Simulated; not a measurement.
# Sb8Al8Ba8, r2SCAN: a self-consistent calculation at fixed positions

Program: an electronic-structure code (development build), plane waves with its own PAW datasets. The cell is disordered. It was generated, and needn't be a real material.

## Input

Lengths are in Å, energies in eV and positions fractional. Keys for the starting density, mixing and convergence are left out.

```yaml
crystal:
  lattice:
    - [10.722283, -0.278798, -2.564268]
    - [0.891018, 7.627286, -2.104013]
    - [0.421498, 6.008465, 8.160547]
  atoms:
    - { symbol: Sb, position: [0.748749, 0.813543, 0.084995] }
    - { symbol: Sb, position: [0.364718, 0.136017, 0.454659] }
    - { symbol: Sb, position: [0.206143, 0.721884, 0.325802] }
    - { symbol: Sb, position: [0.143393, 0.118595, 0.256702] }
    - { symbol: Sb, position: [0.742413, 0.670431, 0.847475] }
    - { symbol: Sb, position: [0.011746, 0.741525, 0.064243] }
    - { symbol: Sb, position: [0.060636, 0.388233, 0.395033] }
    - { symbol: Sb, position: [0.925744, 0.649887, 0.487246] }
    - { symbol: Al, position: [0.845344, 0.877314, 0.625667] }
    - { symbol: Al, position: [0.754053, 0.244333, 0.519292] }
    - { symbol: Al, position: [0.018662, 0.565361, 0.869102] }
    - { symbol: Al, position: [0.033747, 0.196712, 0.96402] }
    - { symbol: Al, position: [0.238685, 0.730998, 0.969652] }
    - { symbol: Al, position: [0.223272, 0.450119, 0.210222] }
    - { symbol: Al, position: [0.277187, 0.355191, 0.600527] }
    - { symbol: Al, position: [0.946418, 0.933361, 0.234414] }
    - { symbol: Ba, position: [0.50067, 0.536365, 0.281141] }
    - { symbol: Ba, position: [0.321715, 0.269158, 0.996649] }
    - { symbol: Ba, position: [0.133044, 0.933805, 0.614758] }
    - { symbol: Ba, position: [0.73124, 0.247702, 0.838425] }
    - { symbol: Ba, position: [0.44994, 0.658613, 0.60553] }
    - { symbol: Ba, position: [0.80213, 0.345043, 0.189306] }
    - { symbol: Ba, position: [0.474862, 0.96396, 0.823464] }
    - { symbol: Ba, position: [0.630412, 0.943513, 0.333689] }
kpoints:
  mp_grid: { grid: [2, 3, 2], shift: [0.5, 0.5, 0.0] }
magnetization:
  spin_polarized: false
scf:
  occupations: { method: fermi_dirac }
  lower_state_search: "off"
hamiltonian:
  pseudopotentials: { kind: paw }
  xc: r2scan
basis:
  ecutwfc: 500
```

## Result

- Free energy: -104033.0258 eV per cell, -4334.7094 eV per atom (its zero depends on the PAW datasets)
- Energy extrapolated to zero smearing: -104032.7341 eV per cell
- Valence electrons: 224
- k-points at the start of the run: 6
- Spin: not polarised

Electrons near each atom are the smooth valence density's integral over a sphere (radii in Å: Sb 1.40, Al 1.40, Ba 1.40). The spheres may overlap, only waves up to 11 Å⁻¹ are summed, and the values aren't ionic charges.

| Atom | Electrons |
|---|---|
| Sb 1 | 13.19 |
| Sb 2 | 13.21 |
| Sb 3 | 13.17 |
| Sb 4 | 13.24 |
| Sb 5 | 13.17 |
| Sb 6 | 13.18 |
| Sb 7 | 13.21 |
| Sb 8 | 13.10 |
| Al 9 | 1.95 |
| Al 10 | 1.83 |
| Al 11 | 1.85 |
| Al 12 | 1.84 |
| Al 13 | 1.87 |
| Al 14 | 2.17 |
| Al 15 | 1.87 |
| Al 16 | 1.99 |
| Ba 17 | 7.40 |
| Ba 18 | 7.38 |
| Ba 19 | 7.40 |
| Ba 20 | 7.39 |
| Ba 21 | 7.40 |
| Ba 22 | 7.42 |
| Ba 23 | 7.41 |
| Ba 24 | 7.39 |

Long-wave Fourier components of the smooth valence density, as its integral over the cell times exp(-iG·r), in electrons:

| h k l | d, Å | Re | Im |
|---|---|---|---|
| 1 0 0 | 10.612 | 23.7 | -4.92 |
| 0 0 1 | 9.206 | -10.4 | -37.4 |
| 1 0 -1 | 7.923 | 21.0 | 52.7 |
| 0 1 0 | 7.245 | -0.08 | 26.4 |
| 0 1 1 | 7.239 | -2.28 | 12.6 |
| 1 1 0 | 6.717 | -36.3 | 2.34 |
| 1 0 1 | 6.271 | -21.0 | 7.84 |
| 1 1 1 | 6.092 | 6.64 | 9.84 |
| 1 -1 -1 | 5.874 | 8.88 | 2.92 |
| 1 -1 0 | 5.447 | 10.1 | -21.9 |
| 2 0 0 | 5.306 | -13.0 | -6.03 |
| 2 0 -1 | 5.142 | -2.01 | -4.76 |
| 1 1 -1 | 4.940 | -3.67 | 9.44 |
| 0 1 -1 | 4.844 | 8.42 | 10.0 |

This state isn't known to be the ground state.
